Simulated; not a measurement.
# MnF3, PBE +U: a self-consistent calculation at fixed positions

Program: an electronic-structure code (development build), plane waves with its own PAW datasets. The cell is a known structure type with other elements put in, at an estimated volume. It was generated, and needn't be a real material.

## Input

Lengths are in Å, energies in eV and positions fractional. Keys for the starting density, mixing and convergence are left out.

```yaml
crystal:
  lattice:
    - [3.87138876, 0.0, 0.0]
    - [0.0, 3.87138876, 0.0]
    - [0.0, 0.0, 3.87138876]
  atoms:
    - { symbol: Mn, position: [0.0, 0.0, 0.0], spin: 4.0 }
    - { symbol: F, position: [0.5, 0.0, 0.0] }
    - { symbol: F, position: [0.0, 0.5, 0.0] }
    - { symbol: F, position: [0.0, 0.0, 0.5] }
kpoints:
  mp_grid: { grid: [5, 5, 5], shift: [0.0, 0.0, 0.0] }
magnetization:
  spin_polarized: true
scf:
  occupations: { method: gaussian, width: 0.0128 }
  lower_state_search: "off"
hamiltonian:
  pseudopotentials: { kind: paw }
  xc: pbe
  hubbard:
    projectors: all-electron-ortho-atomic
    sites: [{ species: Mn, l: d, u_eff: 6.09 }]
basis:
  ecutwfc: 420
```

## Result

- Free energy: -6322.8047 eV per cell, -1580.7012 eV per atom (its zero depends on the PAW datasets)
- Energy extrapolated to zero smearing: -6322.8046 eV per cell
- Valence electrons: 36
- k-points at the start of the run: 10
- Spin: collinear
- Total spin moment of the cell: about 4.0 μB

Electrons near each atom are the smooth valence density's integral over a sphere (radii in Å: Mn 1.40, F 0.96). The spheres may overlap, only waves up to 11 Å⁻¹ are summed, and the values aren't ionic charges. The spin moments are the program's own, from other spheres that don't overlap.

| Atom | Electrons | Spin moment, μB |
|---|---|---|
| Mn 1 | 14.90 | 3.59 |
| F 2 | 6.74 | -0.06 |
| F 3 | 6.74 | -0.06 |
| F 4 | 6.74 | -0.06 |

Eigenvalues of the Hubbard occupation matrices (spin up; spin down):

- Mn 1 3d: 0.75 0.75 1.00 1.00 1.00; 0.05 0.05 0.05 0.12 0.12

Long-wave Fourier components of the smooth valence density, as the integral over the cell of the density times exp(-iG·r), in electrons:

| h k l | d, Å | Re | Im |
|---|---|---|---|
| 0 0 1 | 3.871 | 17.5 | 0.00 |
| 0 1 0 | 3.871 | 17.5 | 0.00 |
| 1 0 0 | 3.871 | 17.5 | 0.00 |
| 0 1 1 | 2.737 | 4.37 | 0.00 |
| 0 1 -1 | 2.737 | 4.37 | 0.00 |
| 1 0 1 | 2.737 | 4.37 | 0.00 |
| 1 0 -1 | 2.737 | 4.37 | 0.00 |
| 1 1 0 | 2.737 | 4.37 | 0.00 |
| 1 -1 0 | 2.737 | 4.37 | 0.00 |
| 1 1 1 | 2.235 | -5.04 | 0.00 |
| 1 1 -1 | 2.235 | -5.04 | 0.00 |
| 1 -1 1 | 2.235 | -5.04 | 0.00 |
| 1 -1 -1 | 2.235 | -5.04 | 0.00 |
| 0 0 2 | 1.936 | 18.8 | 0.00 |

This state isn't known to be the ground state.
